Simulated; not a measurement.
# Si2ThPt2, a composed functional: a self-consistent calculation at fixed positions

Program: an electronic-structure code (development build), plane waves with its own PAW datasets. The cell is a known structure type with other elements put in, at an estimated volume. It was generated, and needn't be a real material.

## Input

Lengths are in Å, energies in eV and positions fractional. Keys for the starting density, mixing and convergence are left out.

```yaml
crystal:
  lattice:
    - [0.0, 4.263051, 0.0]
    - [4.263051, 0.0, 0.0]
    - [2.131526, 2.131526, -5.17303]
  atoms:
    - { symbol: Si, position: [0.37, 0.37, 0.26] }
    - { symbol: Si, position: [0.63, 0.63, 0.74] }
    - { symbol: Th, position: [0.0, 0.0, 0.0] }
    - { symbol: Pt, position: [0.75, 0.25, 0.5] }
    - { symbol: Pt, position: [0.25, 0.75, 0.5] }
kpoints:
  mp_grid: { grid: [3, 3, 2], shift: [0, 0, 0] }
magnetization:
  spin_polarized: false
scf:
  occupations: { method: fermi_dirac }
hamiltonian:
  pseudopotentials: { kind: paw }
  xc: { preset: r2scan0, exx: 0.072 }
basis:
  ecutwfc: 500
```

## Result

The hybrid ran on the mesh above. Its free energy and density were then corrected to a 5×5×4 mesh, by adding the change that an r2SCAN run showed between the two meshes.

- Free energy: -39598.4861 eV per cell, -7919.6972 eV per atom (its zero depends on the PAW datasets)
- Valence electrons: 56
- k-points at the start of the run: 8
- Spin: not polarised

Electrons near each atom are the smooth valence density's integral over a sphere (radii in Å: Si 1.40, Th 1.40, Pt 1.40). The spheres may overlap, only waves up to 11 Å⁻¹ are summed, and the values aren't ionic charges.

| Atom | Electrons |
|---|---|
| Si 1 | 3.66 |
| Si 2 | 3.66 |
| Th 3 | 8.40 |
| Pt 4 | 17.26 |
| Pt 5 | 17.26 |

Long-wave Fourier components of the smooth valence density, as its integral over the cell times exp(-iG·r), in electrons:

| h k l | d, Å | Re | Im |
|---|---|---|---|
| 0 0 1 | 5.173 | -22.6 | 0.00 |
| 0 1 0 | 3.942 | 3.26 | 0.00 |
| 1 0 0 | 3.942 | 3.26 | 0.00 |
| 0 1 1 | 3.942 | 3.25 | 0.00 |
| 1 0 1 | 3.942 | 3.25 | 0.00 |
| 1 1 1 | 3.014 | -16.1 | 0.00 |
| 1 -1 0 | 3.014 | -16.1 | 0.00 |
| 0 1 2 | 2.681 | 3.93 | 0.00 |
| 0 1 -1 | 2.681 | 3.94 | 0.00 |
| 1 0 2 | 2.681 | 3.93 | 0.00 |
| 1 0 -1 | 2.681 | 3.94 | 0.00 |
| 1 1 0 | 2.604 | 21.3 | 0.00 |
| 1 1 2 | 2.604 | 21.3 | 0.00 |
| 1 -1 1 | 2.604 | 21.3 | 0.00 |

This state isn't known to be the ground state.
